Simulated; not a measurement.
# Sn4NiS7, a composed functional: a self-consistent calculation at fixed positions

Program: an electronic-structure code (development build), plane waves with its own PAW datasets. The cell is a known structure type with other elements put in, then strained and with its atoms displaced. It was generated, and needn't be a real material.

## Input

Lengths are in Å, energies in eV and positions fractional. Keys for the starting density, mixing and convergence are left out.

```yaml
crystal:
  lattice:
    - [0.001994, 3.874958, -0.003717]
    - [6.247106, -1.934273, -0.004137]
    - [2.8855, 0.012201, -11.176781]
  atoms:
    - { symbol: Sn, position: [0.15411, 0.245039, 0.074308] }
    - { symbol: Sn, position: [0.847886, 0.738841, 0.9271] }
    - { symbol: Sn, position: [0.351314, 0.624727, 0.342015] }
    - { symbol: Sn, position: [0.686832, 0.363538, 0.666145] }
    - { symbol: Ni, position: [0.009411, 0.004032, 0.496649] }
    - { symbol: S, position: [0.986787, 0.931856, 0.304795] }
    - { symbol: S, position: [0.041403, 0.048934, 0.693747] }
    - { symbol: S, position: [0.258013, 0.524141, 0.851099] }
    - { symbol: S, position: [0.766734, 0.497682, 0.144233] }
    - { symbol: S, position: [0.358063, 0.707711, 0.552424] }
    - { symbol: S, position: [0.627063, 0.287779, 0.453212] }
    - { symbol: S, position: [0.503063, 0.003555, 0.010937] }
kpoints:
  mp_grid: { grid: [5, 3, 2], shift: [0.0, 0.0, 0.5] }
magnetization:
  spin_polarized: false
scf:
  occupations: { method: fermi_dirac }
  lower_state_search: "off"
hamiltonian:
  pseudopotentials: { kind: paw }
  xc: { exchange: r2scan, correlation: pbe }
basis:
  ecutwfc: 500
```

## Result

- Free energy: -36342.9556 eV per cell, -3028.5796 eV per atom (its zero depends on the PAW datasets)
- Energy extrapolated to zero smearing: -36342.8497 eV per cell
- Valence electrons: 116
- k-points at the start of the run: 15
- Spin: not polarised

Electrons near each atom are the smooth valence density's integral over a sphere (radii in Å: Sn 1.40, Ni 1.38, S 1.32). The spheres may overlap, only waves up to 11 Å⁻¹ are summed, and the values aren't ionic charges.

| Atom | Electrons |
|---|---|
| Sn 1 | 11.99 |
| Sn 2 | 12.04 |
| Sn 3 | 12.01 |
| Sn 4 | 11.99 |
| Ni 5 | 17.28 |
| S 6 | 5.29 |
| S 7 | 5.27 |
| S 8 | 5.28 |
| S 9 | 5.26 |
| S 10 | 5.25 |
| S 11 | 5.27 |
| S 12 | 5.29 |

Long-wave Fourier components of the smooth valence density, as its integral over the cell times exp(-iG·r), in electrons:

| h k l | d, Å | Re | Im |
|---|---|---|---|
| 0 0 1 | 11.174 | -9.91 | -0.23 |
| 0 1 0 | 6.048 | 1.94 | 0.06 |
| 0 1 1 | 5.985 | -6.37 | -0.26 |
| 0 0 2 | 5.587 | 22.4 | 0.02 |
| 0 1 -1 | 4.835 | -13.7 | 1.30 |
| 0 1 2 | 4.739 | -8.11 | -1.73 |
| 0 0 3 | 3.725 | 6.37 | -3.13 |
| 1 0 0 | 3.691 | 15.0 | -0.60 |
| 1 -1 0 | 3.690 | 22.8 | -1.63 |
| 0 1 -2 | 3.671 | 44.3 | 1.17 |
| 0 1 3 | 3.600 | -34.8 | -1.24 |
| 1 0 1 | 3.589 | -13.9 | 2.05 |
| 1 -1 -1 | 3.584 | -12.3 | 1.97 |
| 1 -1 1 | 3.428 | 10.1 | -3.34 |

This state isn't known to be the ground state.
